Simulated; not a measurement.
# Rh3B2La, a composed functional: a self-consistent calculation at fixed positions

Program: an electronic-structure code (development build), plane waves with its own PAW datasets. The cell is a known structure type with other elements put in, then strained and with its atoms displaced. It was generated, and needn't be a real material.

## Input

Lengths are in Å, energies in eV and positions fractional. Keys for the starting density, mixing and convergence are left out.

```yaml
crystal:
  lattice:
    - [5.622289, 0.043995, -0.02355]
    - [2.773024, -4.862784, 0.002501]
    - [0.064649, 0.009938, -3.169782]
  atoms:
    - { symbol: Rh, position: [0.519205, 0.482275, 0.48225] }
    - { symbol: Rh, position: [0.026002, 0.503959, 0.440669] }
    - { symbol: B, position: [0.302104, 0.337954, 0.024423] }
    - { symbol: B, position: [0.661986, 0.656471, 0.011666] }
    - { symbol: La, position: [0.000243, 0.967942, 0.957164] }
    - { symbol: Rh, position: [0.510762, 0.998644, 0.478595] }
kpoints:
  mp_grid: { grid: [4, 4, 6], shift: [0.0, 0.0, 0.0] }
magnetization:
  spin_polarized: false
scf:
  occupations: { method: fermi_dirac, width: 0.099 }
  lower_state_search: "off"
hamiltonian:
  pseudopotentials: { kind: paw }
  xc: { exchange: { pbe: 0.1, rpbe: 0.9 }, correlation: vwn5 }
basis:
  ecutwfc: 420
```

## Result

- Free energy: -26030.0147 eV per cell, -4338.3358 eV per atom (its zero depends on the PAW datasets)
- Energy extrapolated to zero smearing: -26029.9645 eV per cell
- Valence electrons: 68
- k-points at the start of the run: 52
- Spin: not polarised

Electrons near each atom are the smooth valence density's integral over a sphere (radii in Å: Rh 1.40, B 1.15, La 1.40). The spheres may overlap, only waves up to 11 Å⁻¹ are summed, and the values aren't ionic charges.

| Atom | Electrons |
|---|---|
| Rh 1 | 16.48 |
| Rh 2 | 16.69 |
| B 3 | 3.13 |
| B 4 | 2.82 |
| La 5 | 8.36 |
| Rh 6 | 16.45 |

Long-wave Fourier components of the smooth valence density, as its integral over the cell times exp(-iG·r), in electrons:

| h k l | d, Å | Re | Im |
|---|---|---|---|
| 1 0 0 | 4.904 | -8.91 | 0.13 |
| 0 1 0 | 4.884 | -9.40 | 0.32 |
| 1 1 0 | 4.839 | -9.14 | 4.48 |
| 0 0 1 | 3.169 | -25.5 | -6.10 |
| 1 -1 0 | 2.837 | -4.53 | -0.58 |
| 2 1 0 | 2.810 | -3.80 | 4.95 |
| 1 2 0 | 2.799 | -4.78 | -0.87 |
| 1 0 1 | 2.692 | 12.0 | -0.61 |
| 1 1 1 | 2.674 | 11.3 | 3.02 |
| 0 1 -1 | 2.666 | 11.0 | -2.97 |
| 0 1 1 | 2.652 | 10.4 | 5.64 |
| 1 0 -1 | 2.633 | 12.6 | -0.27 |
| 1 1 -1 | 2.630 | 9.81 | -6.33 |
| 2 0 0 | 2.452 | 27.1 | -6.46 |

This state isn't known to be the ground state.
